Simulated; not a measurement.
# B2Os3Lu, PBE with spin-orbit coupling: a self-consistent calculation at fixed positions

Program: an electronic-structure code (development build), plane waves with its own PAW datasets. The cell is strained, with displaced atoms. It was generated, and needn't be a real material.

## Input

Lengths are in Å, energies in eV and positions fractional. Keys for the starting density, mixing and convergence are left out.

```yaml
crystal:
  lattice:
    - [5.419602, 0.004562, -0.002891]
    - [-2.70585, 4.682567, 0.003969]
    - [-0.001624, 0.001636, 3.040635]
  atoms:
    - { symbol: B, position: [0.337019, 0.657514, 0.969425] }
    - { symbol: B, position: [0.653536, 0.350182, 0.988596] }
    - { symbol: Os, position: [0.500848, 0.004048, 0.498393], spin: 2, spin_axis: [-0.00053, 0.00054, 1.0] }
    - { symbol: Os, position: [0.518052, 0.507052, 0.547623], spin: 2, spin_axis: [-0.00053, 0.00054, 1.0] }
    - { symbol: Os, position: [0.008094, 0.501453, 0.503659], spin: 2, spin_axis: [-0.00053, 0.00054, 1.0] }
    - { symbol: Lu, position: [0.995113, 0.994318, 0.980086] }
kpoints:
  mp_grid: { grid: [4, 4, 6], shift: [0.5, 0.5, 0.0] }
magnetization:
  noncollinear: true
  spin_orbit: true
scf:
  occupations: { method: gaussian, width: 0.0225 }
hamiltonian:
  pseudopotentials: { kind: paw_fr }
  xc: pbe
basis:
  ecutwfc: 420
```

## Result

- Free energy: -49304.0298 eV per cell, -8217.3383 eV per atom (its zero depends on the PAW datasets)
- Energy extrapolated to zero smearing: -49304.0295 eV per cell
- Valence electrons: 79
- k-points at the start of the run: 96
- Spin: spinor wavefunctions, with every site's spin moment under 0.01 μB

Electrons near each atom are the smooth valence density's integral over a sphere (radii in Å: B 1.15, Os 1.40, Lu 1.40). The spheres may overlap, only waves up to 11 Å⁻¹ are summed, and the values aren't ionic charges.

| Atom | Electrons |
|---|---|
| B 1 | 3.46 |
| B 2 | 3.57 |
| Os 3 | 15.22 |
| Os 4 | 15.54 |
| Os 5 | 15.25 |
| Lu 6 | 23.03 |

Long-wave Fourier components of the smooth valence density, as its integral over the cell times exp(-iG·r), in electrons:

| h k l | d, Å | Re | Im |
|---|---|---|---|
| 1 0 0 | 4.695 | 6.15 | 1.43 |
| 1 -1 0 | 4.688 | 6.80 | -0.80 |
| 0 1 0 | 4.685 | 5.99 | 1.16 |
| 0 0 1 | 3.041 | -7.17 | 5.48 |
| 2 -1 0 | 2.710 | 10.3 | 3.02 |
| 1 1 0 | 2.708 | 10.1 | 0.58 |
| 1 -2 0 | 2.704 | 10.1 | -0.88 |
| 1 -1 -1 | 2.553 | 22.3 | -3.77 |
| 1 0 -1 | 2.553 | 21.5 | 0.21 |
| 0 1 1 | 2.552 | 21.0 | -0.40 |
| 1 0 1 | 2.552 | 21.1 | -0.25 |
| 1 -1 1 | 2.549 | 22.4 | 4.16 |
| 0 1 -1 | 2.549 | 21.6 | 1.12 |
| 2 0 0 | 2.347 | 33.4 | -1.43 |

This state isn't known to be the ground state.
